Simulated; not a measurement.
# PtRh2, PBE: a self-consistent calculation at fixed positions

Program: an electronic-structure code (development build), plane waves with its own PAW datasets. The cell is a known structure type with other elements put in, at an estimated volume. It was generated, and needn't be a real material.

## Input

Lengths are in Å, energies in eV and positions fractional. Keys for the starting density, mixing and convergence are left out.

```yaml
crystal:
  lattice:
    - [0.0, 2.807442, 2.807442]
    - [2.807442, 0.0, 2.807442]
    - [2.807442, 2.807442, 0.0]
  atoms:
    - { symbol: Pt, position: [0.0, 0.0, 0.0] }
    - { symbol: Rh, position: [0.25, 0.25, 0.25] }
    - { symbol: Rh, position: [0.75, 0.75, 0.75] }
kpoints:
  mp_grid: { grid: [6, 6, 6], shift: [0.0, 0.0, 0.0] }
magnetization:
  spin_polarized: false
scf:
  occupations: { method: gaussian, width: 0.2218 }
  lower_state_search: "off"
hamiltonian:
  pseudopotentials: { kind: paw }
  xc: pbe
basis:
  ecutwfc: 420
```

## Result

- Free energy: -25326.0835 eV per cell, -8442.0278 eV per atom (its zero depends on the PAW datasets)
- Energy extrapolated to zero smearing: -25326.0417 eV per cell
- Valence electrons: 52
- k-points at the start of the run: 16
- Spin: not polarised

Electrons near each atom are the smooth valence density's integral over a sphere (radii in Å: Pt 1.40, Rh 1.40). The spheres may overlap, only waves up to 11 Å⁻¹ are summed, and the values aren't ionic charges.

| Atom | Electrons |
|---|---|
| Pt 1 | 17.82 |
| Rh 2 | 16.70 |
| Rh 3 | 16.70 |

Long-wave Fourier components of the smooth valence density, as its integral over the cell times exp(-iG·r), in electrons:

| h k l | d, Å | Re | Im |
|---|---|---|---|
| 0 0 1 | 3.242 | 11.5 | 0.00 |
| 0 1 0 | 3.242 | 11.5 | 0.00 |
| 1 0 0 | 3.242 | 11.5 | 0.00 |
| 1 1 1 | 3.242 | 11.5 | 0.00 |
| 0 1 1 | 2.807 | -9.98 | 0.00 |
| 1 0 1 | 2.807 | -9.98 | 0.00 |
| 1 1 0 | 2.807 | -9.98 | 0.00 |
| 0 1 -1 | 1.985 | 19.4 | 0.00 |
| 1 0 -1 | 1.985 | 19.4 | 0.00 |
| 1 1 2 | 1.985 | 19.4 | 0.00 |
| 1 2 1 | 1.985 | 19.4 | 0.00 |
| 1 -1 0 | 1.985 | 19.4 | 0.00 |
| 2 1 1 | 1.985 | 19.4 | 0.00 |
| 0 1 2 | 1.693 | 4.46 | 0.00 |

This state isn't known to be the ground state.
